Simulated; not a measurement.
# S2KNiFe, LDA: a self-consistent calculation at fixed positions

Program: an electronic-structure code (development build), plane waves with its own PAW datasets. The cell is a crystal's, with a point defect. It was generated, and needn't be a real material.

## Input

Lengths are in Å, energies in eV and positions fractional. Keys for the starting density, mixing and convergence are left out.

```yaml
crystal:
  lattice:
    - [-0.013316, 3.789945, 0.065138]
    - [3.737196, -0.013316, -0.038964]
    - [1.927869, 1.7781, -6.644628]
  atoms:
    - { symbol: S, position: [0.32357, 0.335313, 0.300116] }
    - { symbol: S, position: [0.676155, 0.617453, 0.730527] }
    - { symbol: K, position: [0.991287, 0.989111, 0.002209] }
    - { symbol: Ni, position: [0.840108, 0.263932, 0.528516] }
    - { symbol: Fe, position: [0.240532, 0.735715, 0.474396] }
kpoints:
  mp_grid: { grid: [5, 5, 3], shift: [0.0, 0.5, 0.5] }
magnetization:
  spin_polarized: false
scf:
  occupations: { method: fermi_dirac, width: 0.0112 }
  lower_state_search: "off"
hamiltonian:
  pseudopotentials: { kind: paw }
  xc: lda
basis:
  ecutwfc: 420
```

## Result

- Free energy: -13430.7184 eV per cell, -2686.1437 eV per atom (its zero depends on the PAW datasets)
- Energy extrapolated to zero smearing: -13430.7173 eV per cell
- Valence electrons: 55
- k-points at the start of the run: 38
- Spin: not polarised

Electrons near each atom are the smooth valence density's integral over a sphere (radii in Å: S 1.32, K 1.40, Ni 1.38, Fe 1.40). The spheres may overlap, only waves up to 11 Å⁻¹ are summed, and the values aren't ionic charges.

| Atom | Electrons |
|---|---|
| S 1 | 5.58 |
| S 2 | 5.35 |
| K 3 | 7.85 |
| Ni 4 | 18.08 |
| Fe 5 | 16.02 |

Long-wave Fourier components of the smooth valence density, as its integral over the cell times exp(-iG·r), in electrons:

| h k l | d, Å | Re | Im |
|---|---|---|---|
| 0 0 1 | 6.654 | -25.7 | 0.76 |
| 1 0 0 | 3.676 | 11.5 | 0.16 |
| 0 1 1 | 3.616 | 8.65 | 2.11 |
| 1 0 1 | 3.612 | -12.2 | 2.21 |
| 0 1 0 | 3.579 | -0.85 | -2.37 |
| 0 0 2 | 3.327 | 24.7 | -0.21 |
| 1 0 -1 | 2.930 | 5.70 | -0.41 |
| 0 1 2 | 2.887 | -1.15 | -1.83 |
| 1 0 2 | 2.834 | 23.0 | -2.87 |
| 0 1 -1 | 2.830 | 6.73 | 3.56 |
| 1 -1 0 | 2.669 | -13.5 | 5.56 |
| 1 1 1 | 2.652 | -10.2 | 6.91 |
| 1 -1 -1 | 2.510 | 24.4 | -5.50 |
| 1 1 0 | 2.471 | 22.3 | -5.66 |

This state isn't known to be the ground state.
